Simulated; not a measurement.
# GeCu2Se4Cd, PBE: a self-consistent calculation at fixed positions

Program: an electronic-structure code (development build), plane waves with its own PAW datasets. The cell is strained, with displaced atoms. It was generated, and needn't be a real material.

## Input

Lengths are in Å, energies in eV and positions fractional. Keys for the starting density, mixing and convergence are left out.

```yaml
crystal:
  lattice:
    - [-0.034591, 5.840649, 0.02269]
    - [5.802782, -0.034591, -0.035529]
    - [2.918255, 2.881213, -5.598676]
  atoms:
    - { symbol: Ge, position: [0.498931, 0.505583, 0.982255] }
    - { symbol: Cu, position: [0.27822, 0.756978, 0.47172] }
    - { symbol: Cu, position: [0.750217, 0.267929, 0.47595] }
    - { symbol: Se, position: [0.388044, 0.414238, 0.733479] }
    - { symbol: Se, position: [0.56062, 0.089989, 0.28992] }
    - { symbol: Se, position: [0.879849, 0.912209, 0.749409] }
    - { symbol: Se, position: [0.115278, 0.63405, 0.246169] }
    - { symbol: Cd, position: [0.922638, 0.012395, 0.989379] }
kpoints:
  mp_grid: { grid: [4, 4, 3], shift: [0.0, 0.0, 0.0] }
magnetization:
  spin_polarized: false
scf:
  occupations: { method: fermi_dirac }
  lower_state_search: "off"
hamiltonian:
  pseudopotentials: { kind: paw }
  xc: pbe
basis:
  ecutwfc: 420
```

## Result

- Free energy: -47675.8817 eV per cell, -5959.4852 eV per atom (its zero depends on the PAW datasets)
- Energy extrapolated to zero smearing: -47675.8592 eV per cell
- Valence electrons: 136
- k-points at the start of the run: 26
- Spin: not polarised

Electrons near each atom are the smooth valence density's integral over a sphere (radii in Å: Ge 1.40, Cu 1.40, Se 1.40, Cd 1.40). The spheres may overlap, only waves up to 11 Å⁻¹ are summed, and the values aren't ionic charges.

| Atom | Electrons |
|---|---|
| Ge 1 | 12.80 |
| Cu 2 | 18.87 |
| Cu 3 | 18.42 |
| Se 4 | 15.11 |
| Se 5 | 15.38 |
| Se 6 | 15.46 |
| Se 7 | 15.04 |
| Cd 8 | 19.17 |

Long-wave Fourier components of the smooth valence density, as its integral over the cell times exp(-iG·r), in electrons:

| h k l | d, Å | Re | Im |
|---|---|---|---|
| 0 0 1 | 5.592 | -9.44 | -2.82 |
| 1 0 0 | 5.193 | -2.73 | 4.70 |
| 0 1 1 | 5.176 | 7.86 | -0.22 |
| 1 0 1 | 5.161 | 4.97 | 8.79 |
| 0 1 0 | 5.125 | 6.36 | 2.25 |
| 1 -1 0 | 4.141 | -8.08 | 10.1 |
| 1 1 1 | 4.092 | -7.68 | 19.5 |
| 1 -1 -1 | 3.350 | 61.4 | -44.3 |
| 1 1 2 | 3.307 | 49.7 | -31.5 |
| 1 -1 1 | 3.305 | 45.0 | 59.9 |
| 1 1 0 | 3.297 | 52.9 | 43.2 |
| 0 1 2 | 3.154 | 3.60 | 1.98 |
| 1 0 -1 | 3.153 | 13.4 | 4.04 |
| 1 0 2 | 3.131 | -2.85 | 4.87 |

This state isn't known to be the ground state.
